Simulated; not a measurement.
# Al7VZn4Te16, r2SCAN: a self-consistent calculation at fixed positions

Program: an electronic-structure code (development build), plane waves with its own PAW datasets. The cell is a crystal's, with a point defect. It was generated, and needn't be a real material.

## Input

Lengths are in Å, energies in eV and positions fractional. Keys for the starting density, mixing and convergence are left out.

```yaml
crystal:
  lattice:
    - [-3.053625, 8.869172, 6.021989]
    - [8.903795, -3.042884, 6.023167]
    - [3.015044, 3.004304, -6.1115]
  atoms:
    - { symbol: Al, position: [0.250306, 0.250178, 0.498076] }
    - { symbol: Al, position: [0.250553, 0.747583, 0.995302] }
    - { symbol: V, position: [0.744486, 0.252622, 0.994698] }
    - { symbol: Al, position: [0.750491, 0.750865, 0.506945] }
    - { symbol: Zn, position: [0.000552, 0.999727, 0.012324] }
    - { symbol: Zn, position: [0.997822, 0.50105, 0.502337] }
    - { symbol: Zn, position: [0.499949, 0.996038, 0.497109] }
    - { symbol: Zn, position: [0.499071, 0.496906, 0.00854] }
    - { symbol: Al, position: [0.375157, 0.125104, 0.004521] }
    - { symbol: Al, position: [0.3763, 0.621561, 0.497378] }
    - { symbol: Al, position: [0.867542, 0.120903, 0.496898] }
    - { symbol: Al, position: [0.876741, 0.628393, 0.006541] }
    - { symbol: Te, position: [0.19006, 0.188576, 0.125179] }
    - { symbol: Te, position: [0.191272, 0.689322, 0.626905] }
    - { symbol: Te, position: [0.688715, 0.186402, 0.631066] }
    - { symbol: Te, position: [0.68722, 0.687071, 0.122789] }
    - { symbol: Te, position: [0.312589, 0.063133, 0.629144] }
    - { symbol: Te, position: [0.314999, 0.561039, 0.125187] }
    - { symbol: Te, position: [0.810246, 0.057415, 0.123604] }
    - { symbol: Te, position: [0.810952, 0.562757, 0.624259] }
    - { symbol: Te, position: [0.433906, 0.438788, 0.623447] }
    - { symbol: Te, position: [0.439587, 0.937676, 0.129232] }
    - { symbol: Te, position: [0.937003, 0.433285, 0.124484] }
    - { symbol: Te, position: [0.938753, 0.938782, 0.629747] }
    - { symbol: Te, position: [0.055304, 0.313224, 0.620069] }
    - { symbol: Te, position: [0.066896, 0.810876, 0.12611] }
    - { symbol: Te, position: [0.559783, 0.310385, 0.123316] }
    - { symbol: Te, position: [0.560125, 0.813893, 0.624315] }
kpoints:
  mp_grid: { grid: [2, 2, 3], shift: [0.0, 0.0, 0.0] }
magnetization:
  spin_polarized: false
scf:
  occupations: { method: fermi_dirac }
  lower_state_search: "off"
hamiltonian:
  pseudopotentials: { kind: paw }
  xc: r2scan
basis:
  ecutwfc: 500
```

## Result

- Free energy: -131932.8664 eV per cell, -4711.8881 eV per atom (its zero depends on the PAW datasets)
- Energy extrapolated to zero smearing: -131932.7328 eV per cell
- Valence electrons: 338
- k-points at the start of the run: 8
- Spin: not polarised

Electrons near each atom are the smooth valence density's integral over a sphere (radii in Å: Al 1.40, V 1.40, Zn 1.40, Te 1.40). The spheres may overlap, only waves up to 11 Å⁻¹ are summed, and the values aren't ionic charges.

| Atom | Electrons |
|---|---|
| Al 1 | 2.10 |
| Al 2 | 2.14 |
| V 3 | 12.10 |
| Al 4 | 2.11 |
| Zn 5 | 11.33 |
| Zn 6 | 11.34 |
| Zn 7 | 11.37 |
| Zn 8 | 11.36 |
| Al 9 | 2.17 |
| Al 10 | 2.17 |
| Al 11 | 2.14 |
| Al 12 | 2.11 |
| Te 13 | 14.27 |
| Te 14 | 14.27 |
| Te 15 | 14.30 |
| Te 16 | 14.25 |
| Te 17 | 14.24 |
| Te 18 | 14.27 |
| Te 19 | 14.24 |
| Te 20 | 14.26 |
| Te 21 | 14.28 |
| Te 22 | 14.27 |
| Te 23 | 14.25 |
| Te 24 | 14.26 |
| Te 25 | 14.26 |
| Te 26 | 14.29 |
| Te 27 | 14.31 |
| Te 28 | 14.29 |

Long-wave Fourier components of the smooth valence density, as its integral over the cell times exp(-iG·r), in electrons:

| h k l | d, Å | Re | Im |
|---|---|---|---|
| 0 1 0 | 10.634 | 0.33 | -9.73 |
| 1 0 0 | 10.601 | -1.55 | 9.60 |
| 1 -1 0 | 8.439 | -10.4 | 0.48 |
| 0 0 1 | 6.966 | 10.1 | -0.61 |
| 1 1 0 | 6.830 | 9.88 | 0.08 |
| 1 0 -1 | 6.739 | 0.21 | 8.93 |
| 0 1 -1 | 6.732 | 0.05 | -10.3 |
| 1 1 -1 | 6.066 | 51.8 | 1.65 |
| 1 -1 -1 | 5.380 | 26.4 | -5.81 |
| 1 -1 1 | 5.364 | 26.7 | -10.3 |
| 0 2 0 | 5.317 | 26.0 | -4.46 |
| 2 0 0 | 5.301 | 25.5 | 7.84 |
| 0 1 1 | 5.210 | 0.49 | -10.0 |
| 1 -2 0 | 5.208 | 0.16 | -8.74 |

This state isn't known to be the ground state.
